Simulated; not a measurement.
# W2Sr4O12Co2, PBE +U: a self-consistent calculation at fixed positions

Program: an electronic-structure code (development build), plane waves with its own PAW datasets. The cell matches entry 1541622 of the Crystallography Open Database, at 0.968 times its volume per atom.

## Input

Lengths are in Å, energies in eV and positions fractional. Keys for the starting density, mixing and convergence are left out.

```yaml
crystal:
  lattice:
    - [3.90925175, 7.81850351, 3.90925175]
    - [3.90925175, 0.0, 3.90925175]
    - [-3.90925175, 0.0, 3.90925175]
  atoms:
    - { symbol: W, position: [0.0, 0.0, 0.0] }
    - { symbol: W, position: [0.5, 0.0, 0.5] }
    - { symbol: Sr, position: [0.25, 0.25, 0.0] }
    - { symbol: Sr, position: [0.75, 0.25, 0.5] }
    - { symbol: Sr, position: [0.25, 0.75, 0.5] }
    - { symbol: Sr, position: [0.75, 0.75, 0.0] }
    - { symbol: O, position: [0.0, 0.25, 0.75] }
    - { symbol: O, position: [0.5, 0.25, 0.25] }
    - { symbol: O, position: [0.25, 0.75, 0.0] }
    - { symbol: O, position: [0.75, 0.75, 0.5] }
    - { symbol: O, position: [0.0, 0.75, 0.25] }
    - { symbol: O, position: [0.5, 0.75, 0.75] }
    - { symbol: O, position: [0.25, 0.25, 0.5] }
    - { symbol: O, position: [0.75, 0.25, 0.0] }
    - { symbol: O, position: [0.0, 0.25, 0.25] }
    - { symbol: O, position: [0.5, 0.25, 0.75] }
    - { symbol: O, position: [0.0, 0.75, 0.75] }
    - { symbol: O, position: [0.5, 0.75, 0.25] }
    - { symbol: Co, position: [0.0, 0.5, 0.5] }
    - { symbol: Co, position: [0.5, 0.5, 0.0] }
kpoints:
  mp_grid: { grid: [3, 4, 3], shift: [0.0, 0.0, 0.0] }
magnetization:
  spin_polarized: true
scf:
  occupations: { method: gaussian, width: 0.1213 }
hamiltonian:
  pseudopotentials: { kind: paw }
  xc: pbe
  hubbard:
    projectors: all-electron-ortho-atomic
    sites:
      - { species: Co, l: d, u_eff: 1.59 }
      - { species: W, l: d, u_eff: 2.76 }
      - { species: O, l: p, u_eff: 1.32 }
basis:
  ecutwfc: 420
```

## Result

- Free energy: -52010.0720 eV per cell, -2600.5036 eV per atom (its zero depends on the PAW datasets)
- Energy extrapolated to zero smearing: -52010.0720 eV per cell
- Valence electrons: 174
- k-points at the start of the run: 19 (the crystal's symmetry wasn't imposed)
- Spin: collinear
- Total spin moment of the cell: about 6.0 μB

Electrons near each atom are the smooth valence density's integral over a sphere (radii in Å: W 1.40, Sr 1.40, O 0.95, Co 1.39). The spheres may overlap, only waves up to 11 Å⁻¹ are summed, and the values aren't ionic charges. The spin moments are the program's own, from other spheres that don't overlap.

| Atom | Electrons | Spin moment, μB |
|---|---|---|
| W 1 | 13.21 | -0.02 |
| W 2 | 13.21 | -0.02 |
| Sr 3 | 8.04 | 0.00 |
| Sr 4 | 8.04 | 0.00 |
| Sr 5 | 8.04 | 0.00 |
| Sr 6 | 8.04 | 0.00 |
| O 7 | 5.78 | 0.06 |
| O 8 | 5.78 | 0.06 |
| O 9 | 5.78 | 0.06 |
| O 10 | 5.78 | 0.06 |
| O 11 | 5.78 | 0.06 |
| O 12 | 5.78 | 0.06 |
| O 13 | 5.78 | 0.06 |
| O 14 | 5.78 | 0.06 |
| O 15 | 5.78 | 0.06 |
| O 16 | 5.78 | 0.06 |
| O 17 | 5.78 | 0.06 |
| O 18 | 5.78 | 0.06 |
| Co 19 | 17.39 | 2.53 |
| Co 20 | 17.39 | 2.53 |

Long-wave Fourier components of the smooth valence density, as its integral over the cell times exp(-iG·r), in electrons:

| h k l | d, Å | Re | Im |
|---|---|---|---|
| 0 1 0 | 4.514 | -9.14 | 0.00 |
| 1 0 1 | 4.514 | -9.12 | 0.00 |
| 1 0 -1 | 4.514 | -9.14 | 0.00 |
| 2 1 0 | 4.514 | -9.12 | 0.00 |
| 2 0 0 | 3.909 | 42.2 | 0.00 |
| 1 1 1 | 3.909 | 42.2 | 0.00 |
| 1 1 -1 | 3.909 | 42.2 | 0.00 |
| 0 1 -1 | 3.497 | -0.03 | 0.00 |
| 2 1 -1 | 3.497 | 0.03 | 0.00 |
| 1 -1 0 | 3.192 | 0.03 | 0.00 |
| 2 0 -1 | 3.192 | -0.03 | 0.00 |
| 1 -1 1 | 2.764 | 36.3 | 0.00 |
| 1 -1 -1 | 2.764 | 36.4 | 0.00 |
| 3 1 1 | 2.764 | 36.2 | 0.00 |

This state isn't known to be the ground state.
